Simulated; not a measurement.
# LuRu2B2, PBE with spin-orbit coupling: a self-consistent calculation at fixed positions

Program: an electronic-structure code (development build), plane waves with its own PAW datasets. The cell is a known structure type with other elements put in, at an estimated volume. It was generated, and needn't be a real material.

## Input

Lengths are in Å, energies in eV and positions fractional. Keys for the starting density, mixing and convergence are left out.

```yaml
crystal:
  lattice:
    - [0.0, 3.736055, 0.0]
    - [3.736055, 0.0, 0.0]
    - [1.868027, 1.868027, -4.250656]
  atoms:
    - { symbol: Lu, position: [0.0, 0.0, 0.0] }
    - { symbol: Ru, position: [0.75, 0.25, 0.5], spin: 2, spin_axis: [0.37325, 0.37325, -0.84933] }
    - { symbol: Ru, position: [0.25, 0.75, 0.5], spin: 2, spin_axis: [0.37325, 0.37325, -0.84933] }
    - { symbol: B, position: [0.354, 0.354, 0.292] }
    - { symbol: B, position: [0.646, 0.646, 0.708] }
kpoints:
  mp_grid: { grid: [5, 5, 4], shift: [0.5, 0.5, 0.0] }
magnetization:
  noncollinear: true
  spin_orbit: true
scf:
  occupations: { method: fermi_dirac }
hamiltonian:
  pseudopotentials: { kind: paw_fr }
  xc: pbe
basis:
  ecutwfc: 420
```

## Result

- Free energy: -26823.3153 eV per cell, -5364.6631 eV per atom (its zero depends on the PAW datasets)
- Energy extrapolated to zero smearing: -26823.2733 eV per cell
- Valence electrons: 63
- k-points at the start of the run: 33
- Spin: spinor wavefunctions, with every site's spin moment under 0.01 μB

Electrons near each atom are the smooth valence density's integral over a sphere (radii in Å: Lu 1.40, Ru 1.40, B 1.15). The spheres may overlap, only waves up to 11 Å⁻¹ are summed, and the values aren't ionic charges.

| Atom | Electrons |
|---|---|
| Lu 1 | 23.17 |
| Ru 2 | 16.08 |
| Ru 3 | 16.08 |
| B 4 | 3.32 |
| B 5 | 3.32 |

Long-wave Fourier components of the smooth valence density, as the integral over the cell of the density times exp(-iG·r), in electrons:

| h k l | d, Å | Re | Im |
|---|---|---|---|
| 0 0 1 | 4.251 | -5.48 | 0.00 |
| 0 1 0 | 3.420 | 16.5 | 0.00 |
| 1 0 0 | 3.420 | 16.5 | 0.00 |
| 0 1 1 | 3.420 | 16.5 | 0.00 |
| 1 0 1 | 3.420 | 16.5 | 0.00 |
| 1 -1 0 | 2.642 | 1.06 | 0.00 |
| 1 1 1 | 2.642 | 1.06 | 0.00 |
| 0 1 -1 | 2.258 | 15.5 | 0.00 |
| 1 0 -1 | 2.258 | 15.5 | 0.00 |
| 0 1 2 | 2.258 | 15.5 | 0.00 |
| 1 0 2 | 2.258 | 15.5 | 0.00 |
| 1 1 0 | 2.244 | 27.3 | 0.00 |
| 1 -1 1 | 2.244 | 27.3 | 0.00 |
| 1 -1 -1 | 2.244 | 27.3 | 0.00 |

This state isn't known to be the ground state.
